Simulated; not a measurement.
# SnErPd2, PBE: a self-consistent calculation at fixed positions

Program: an electronic-structure code (development build), plane waves with its own PAW datasets. The cell matches entry 1524842 of the Crystallography Open Database, at 1.029 times its volume per atom.

## Input

Lengths are in Å, energies in eV and positions fractional. Keys for the starting density, mixing and convergence are left out.

```yaml
crystal:
  lattice:
    - [0.0, 3.37833335, 3.37833335]
    - [3.37833335, 0.0, 3.37833335]
    - [3.37833335, 3.37833335, 0.0]
  atoms:
    - { symbol: Sn, position: [0.5, 0.5, 0.5] }
    - { symbol: Er, position: [0.0, 0.0, 0.0], spin: 3.0 }
    - { symbol: Pd, position: [0.25, 0.25, 0.25], spin: -1.0 }
    - { symbol: Pd, position: [0.75, 0.75, 0.75], spin: 1.0 }
kpoints:
  mp_grid: { grid: [5, 5, 5], shift: [0.0, 0.0, 0.0] }
magnetization:
  spin_polarized: true
scf:
  occupations: { method: cold, width: 0.0409 }
hamiltonian:
  pseudopotentials: { kind: paw }
  xc: pbe
basis:
  ecutwfc: 420
```

## Result

- Free energy: -32060.3106 eV per cell, -8015.0777 eV per atom (its zero depends on the PAW datasets)
- Energy extrapolated to zero smearing: -32060.3107 eV per cell
- Valence electrons: 72
- k-points at the start of the run: 63 (the crystal's symmetry wasn't imposed)
- Spin: collinear
- Total spin moment of the cell: about 2.8 μB

Electrons near each atom are the smooth valence density's integral over a sphere (radii in Å: Sn 1.40, Er 1.40, Pd 1.40). The spheres may overlap, only waves up to 11 Å⁻¹ are summed, and the values aren't ionic charges. The spin moments are the program's own, from other spheres that don't overlap.

| Atom | Electrons | Spin moment, μB |
|---|---|---|
| Sn 1 | 12.28 | 0.01 |
| Er 2 | 20.00 | 2.67 |
| Pd 3 | 17.32 | 0.03 |
| Pd 4 | 17.32 | 0.03 |

Long-wave Fourier components of the smooth valence density, as its integral over the cell times exp(-iG·r), in electrons:

| h k l | d, Å | Re | Im |
|---|---|---|---|
| 0 0 1 | 3.901 | 6.83 | 0.00 |
| 0 1 0 | 3.901 | 6.84 | 0.00 |
| 1 0 0 | 3.901 | 6.83 | 0.00 |
| 1 1 1 | 3.901 | 6.83 | 0.00 |
| 0 1 1 | 3.378 | -0.95 | 0.00 |
| 1 0 1 | 3.378 | -0.95 | 0.00 |
| 1 1 0 | 3.378 | -0.95 | 0.00 |
| 0 1 -1 | 2.389 | 37.3 | 0.00 |
| 1 0 -1 | 2.389 | 37.3 | 0.00 |
| 1 1 2 | 2.389 | 37.3 | 0.00 |
| 1 -1 0 | 2.389 | 37.3 | 0.00 |
| 1 2 1 | 2.389 | 37.3 | 0.00 |
| 2 1 1 | 2.389 | 37.3 | 0.00 |
| 0 1 2 | 2.037 | 5.06 | 0.00 |

This state isn't known to be the ground state. An open f shell has many self-consistent states, and a run often ends in a higher one.
